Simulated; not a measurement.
# PCOH, a composed functional: a self-consistent calculation at fixed positions

Program: an electronic-structure code (development build), plane waves with its own PAW datasets. The system is an isolated atom, molecule or cluster in a periodic box.

## Input

Lengths are in Å, energies in eV and positions fractional. Keys for the starting density, mixing and convergence are left out.

```yaml
crystal:
  lattice:
    - [13.545818, 0.0, 0.0]
    - [0.0, 12.953553, 0.0]
    - [0.0, 0.0, 13.531074]
  atoms:
    - { symbol: P, position: [0.512292777, 0.49117632, 0.585656777] }
    - { symbol: C, position: [0.450091071, 0.530987209, 0.484905713] }
    - { symbol: O, position: [0.413892223, 0.56718371, 0.414343223] }
    - { symbol: H, position: [0.586107777, 0.43281629, 0.577044352] }
kpoints:
  mp_grid: { grid: [1, 1, 1], shift: [0.0, 0.0, 0.0] }
magnetization:
  spin_polarized: false
scf:
  occupations: { method: gaussian, width: 0.0386 }
  lower_state_search: "off"
hamiltonian:
  pseudopotentials: { kind: paw }
  xc: { exchange: r2scan, correlation: pbe }
basis:
  ecutwfc: 500
```

## Result

- Free energy: -1592.0829 eV per cell, -398.0207 eV per atom (its zero depends on the PAW datasets)
- Energy extrapolated to zero smearing: -1592.0829 eV per cell
- Valence electrons: 16
- k-points at the start of the run: 1
- Spin: not polarised

Electrons near each atom are the smooth valence density's integral over a sphere (radii in Å: P 1.39, C 1.06, O 0.95, H 0.66). The spheres may overlap, only waves up to 11 Å⁻¹ are summed, and the values aren't ionic charges.

| Atom | Electrons |
|---|---|
| P 1 | 5.22 |
| C 2 | 4.90 |
| O 3 | 5.97 |
| H 4 | 0.84 |

Long-wave Fourier components of the smooth valence density, as its integral over the cell times exp(-iG·r), in electrons:

| h k l | d, Å | Re | Im |
|---|---|---|---|
| 1 0 0 | 13.546 | -14.3 | -3.45 |
| 0 0 1 | 13.531 | -13.8 | -0.51 |
| 0 1 0 | 12.954 | -14.8 | 2.58 |
| 1 0 1 | 9.573 | 10.4 | 3.20 |
| 1 0 -1 | 9.573 | 14.4 | 2.84 |
| 1 1 0 | 9.362 | 14.9 | 0.93 |
| 1 -1 0 | 9.362 | 11.6 | 5.33 |
| 0 1 1 | 9.357 | 14.4 | -1.89 |
| 0 1 -1 | 9.357 | 11.2 | -2.59 |
| 1 1 1 | 7.699 | -12.4 | -1.48 |
| 1 1 -1 | 7.699 | -13.3 | -0.18 |
| 1 -1 1 | 7.699 | -6.87 | -4.15 |
| 1 -1 -1 | 7.699 | -13.2 | -5.20 |
| 2 0 0 | 6.773 | 9.98 | 5.70 |

This state isn't known to be the ground state.
